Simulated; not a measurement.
# HoPt, PBE0: a self-consistent calculation at fixed positions

Program: an electronic-structure code (development build), plane waves with its own PAW datasets. The cell is a known structure type with other elements put in, at an estimated volume. It was generated, and needn't be a real material.

## Input

Lengths are in Å, energies in eV and positions fractional. Keys for the starting density, mixing and convergence are left out.

```yaml
crystal:
  lattice:
    - [0.0, 2.808615, 2.808615]
    - [2.808615, 0.0, 2.808615]
    - [2.808615, 2.808615, 0.0]
  atoms:
    - { symbol: Ho, position: [0.0, 0.0, 0.0] }
    - { symbol: Pt, position: [0.5, 0.5, 0.5] }
kpoints:
  mp_grid: { grid: [3, 3, 3], shift: [0, 0, 0] }
magnetization:
  spin_polarized: false
scf:
  occupations: { method: fermi_dirac, width: 0.0113 }
hamiltonian:
  pseudopotentials: { kind: paw }
  xc: pbe0
basis:
  ecutwfc: 420
```

## Result

The hybrid ran on the mesh above. Its free energy and density were then corrected to a 6×6×6 mesh, by adding the change that a PBE run showed between the two meshes.

- Free energy: -23837.0008 eV per cell, -11918.5004 eV per atom (its zero depends on the PAW datasets)
- Valence electrons: 39
- Spin: not polarised

Electrons near each atom are the smooth valence density's integral over a sphere (radii in Å: Ho 1.40, Pt 1.40). The spheres may overlap, only waves up to 11 Å⁻¹ are summed, and the values aren't ionic charges.

| Atom | Electrons |
|---|---|
| Ho 1 | 18.92 |
| Pt 2 | 17.18 |

Long-wave Fourier components of the smooth valence density, as the integral over the cell of the density times exp(-iG·r), in electrons:

| h k l | d, Å | Re | Im |
|---|---|---|---|
| 1 1 1 | 3.243 | 2.45 | 0.00 |
| 0 0 1 | 3.243 | 2.45 | 0.00 |
| 0 1 0 | 3.243 | 2.44 | 0.00 |
| 1 0 0 | 3.243 | 2.44 | 0.00 |
| 0 1 1 | 2.809 | 23.0 | 0.00 |
| 1 0 1 | 2.809 | 23.0 | 0.00 |
| 1 1 0 | 2.809 | 23.1 | 0.00 |
| 1 1 2 | 1.986 | 15.5 | 0.00 |
| 1 2 1 | 1.986 | 15.6 | 0.00 |
| 1 -1 0 | 1.986 | 15.6 | 0.00 |
| 2 1 1 | 1.986 | 15.6 | 0.00 |
| 0 1 -1 | 1.986 | 15.6 | 0.00 |
| 1 0 -1 | 1.986 | 15.6 | 0.00 |
| 1 -1 1 | 1.694 | 2.87 | 0.00 |

A later search on this cell and these settings reached a lower state, so the state above isn't the ground state. Spin polarisation was switched off, and a magnetic state may lie much lower.
